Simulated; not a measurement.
# Eu2ZnPt6, r2SCAN: a self-consistent calculation at fixed positions

Program: an electronic-structure code (development build), plane waves with its own PAW datasets. The cell is a known structure type with other elements put in, then strained and with its atoms displaced. It was generated, and needn't be a real material.

## Input

Lengths are in Å, energies in eV and positions fractional. Keys for the starting density, mixing and convergence are left out.

```yaml
crystal:
  lattice:
    - [6.308928, 0.055452, -0.023199]
    - [-3.106441, 5.360991, 0.073859]
    - [-0.017276, 0.053536, 4.455371]
  atoms:
    - { symbol: Eu, position: [0.304975, 0.644876, 0.264204] }
    - { symbol: Eu, position: [0.688066, 0.344515, 0.733427] }
    - { symbol: Zn, position: [0.997831, 0.9989, 0.988459] }
    - { symbol: Pt, position: [0.83111, 0.181466, 0.252977] }
    - { symbol: Pt, position: [0.825418, 0.66373, 0.251738] }
    - { symbol: Pt, position: [0.34305, 0.174458, 0.23099] }
    - { symbol: Pt, position: [0.186778, 0.812895, 0.763883] }
    - { symbol: Pt, position: [0.650679, 0.825629, 0.757958] }
    - { symbol: Pt, position: [0.204033, 0.36957, 0.741721] }
kpoints:
  mp_grid: { grid: [4, 4, 4], shift: [0.0, 0.0, 0.0] }
magnetization:
  spin_polarized: false
scf:
  occupations: { method: gaussian, width: 0.2713 }
  lower_state_search: standard
hamiltonian:
  pseudopotentials: { kind: paw }
  xc: r2scan
basis:
  ecutwfc: 500
```

## Result

- Free energy: -96094.4451 eV per cell, -10677.1606 eV per atom (its zero depends on the PAW datasets)
- Energy extrapolated to zero smearing: -96094.3798 eV per cell
- Valence electrons: 154
- k-points at the start of the run: 36
- Spin: not polarised

Electrons near each atom are the smooth valence density's integral over a sphere (radii in Å: Eu 1.40, Zn 1.40, Pt 1.40). The spheres may overlap, only waves up to 11 Å⁻¹ are summed, and the values aren't ionic charges.

| Atom | Electrons |
|---|---|
| Eu 1 | 15.05 |
| Eu 2 | 14.92 |
| Zn 3 | 13.58 |
| Pt 4 | 17.16 |
| Pt 5 | 17.25 |
| Pt 6 | 17.18 |
| Pt 7 | 17.20 |
| Pt 8 | 17.23 |
| Pt 9 | 17.25 |

Long-wave Fourier components of the smooth valence density, as its integral over the cell times exp(-iG·r), in electrons:

| h k l | d, Å | Re | Im |
|---|---|---|---|
| 1 0 0 | 5.487 | 8.00 | -2.23 |
| 1 -1 0 | 5.402 | 5.97 | 2.19 |
| 0 1 0 | 5.387 | 2.28 | 1.68 |
| 0 0 1 | 4.454 | 10.1 | 0.69 |
| 0 1 1 | 3.473 | 4.66 | -0.12 |
| 1 -1 -1 | 3.468 | 16.1 | -0.41 |
| 1 0 1 | 3.467 | 13.1 | -4.99 |
| 1 0 -1 | 3.449 | 4.16 | 2.16 |
| 1 -1 1 | 3.406 | 4.16 | -3.45 |
| 0 1 -1 | 3.394 | 19.2 | 2.13 |
| 2 -1 0 | 3.154 | 6.15 | 0.55 |
| 1 1 0 | 3.145 | 6.57 | 4.26 |
| 1 -2 0 | 3.097 | 7.12 | -1.08 |
| 2 0 0 | 2.743 | -38.4 | 3.42 |

This state isn't known to be the ground state.
